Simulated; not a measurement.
# NaS2Cr, a composed functional: a self-consistent calculation at fixed positions

Program: an electronic-structure code (development build), plane waves with its own PAW datasets. The cell is strained, with displaced atoms. It was generated, and needn't be a real material.

## Input

Lengths are in Å, energies in eV and positions fractional. Keys for the starting density, mixing and convergence are left out.

```yaml
crystal:
  lattice:
    - [3.560225, 0.044177, -0.043869]
    - [-1.741854, 3.103752, 0.0211]
    - [-1.848005, 1.018088, 6.640009]
  atoms:
    - { symbol: Na, position: [0.501528, 0.494124, 0.498589] }
    - { symbol: S, position: [0.264961, 0.745923, 0.786659] }
    - { symbol: S, position: [0.728833, 0.264354, 0.209155] }
    - { symbol: Cr, position: [0.977838, 0.98968, 5.9e-05], spin: 3.0 }
kpoints:
  mp_grid: { grid: [6, 6, 3], shift: [0, 0, 0] }
magnetization:
  spin_polarized: true
scf:
  occupations: { method: fermi_dirac }
hamiltonian:
  pseudopotentials: { kind: paw }
  xc:
    exchange: pbe
    correlation: pbe
    exx: { coeff: 0.129, omega: 0.269 }
basis:
  ecutwfc: 420
```

## Result

- Free energy: -6672.4308 eV per cell, -1668.1077 eV per atom (its zero depends on the PAW datasets)
- Energy extrapolated to zero smearing: -6672.4307 eV per cell
- Valence electrons: 35
- k-points at the start of the run: 56
- Spin: collinear
- Total spin moment of the cell: about 3.0 μB

Electrons near each atom are the smooth valence density's integral over a sphere (radii in Å: Na 1.40, S 1.32, Cr 1.40). The spheres may overlap, only waves up to 11 Å⁻¹ are summed, and the values aren't ionic charges. The spin moments are the program's own, from other spheres that don't overlap.

| Atom | Electrons | Spin moment, μB |
|---|---|---|
| Na 1 | 8.32 | 0.00 |
| S 2 | 5.39 | -0.09 |
| S 3 | 5.40 | -0.09 |
| Cr 4 | 13.11 | 2.87 |

Long-wave Fourier components of the smooth valence density, as the integral over the cell of the density times exp(-iG·r), in electrons:

| h k l | d, Å | Re | Im |
|---|---|---|---|
| 0 0 1 | 6.617 | 6.88 | -0.04 |
| 0 0 2 | 3.308 | 11.3 | -0.03 |
| 0 1 0 | 3.087 | 2.41 | 0.37 |
| 1 0 0 | 3.078 | 2.01 | 1.36 |
| 1 -1 -1 | 3.034 | 2.27 | 1.06 |
| 1 0 -1 | 3.000 | 10.6 | 1.15 |
| 0 1 1 | 2.981 | 10.7 | 1.01 |
| 1 -1 0 | 2.907 | 10.7 | 0.11 |
| 0 1 -1 | 2.645 | 18.7 | 0.56 |
| 1 -1 -2 | 2.630 | 18.6 | 0.33 |
| 1 0 1 | 2.619 | 18.4 | 1.29 |
| 1 0 -2 | 2.482 | 0.65 | 1.32 |
| 0 1 2 | 2.455 | 0.54 | 0.20 |
| 1 -1 1 | 2.400 | 0.59 | 0.73 |

This state isn't known to be the ground state. A hybrid can settle in a wrong state on a partly filled d or f shell, so these values are doubtful.
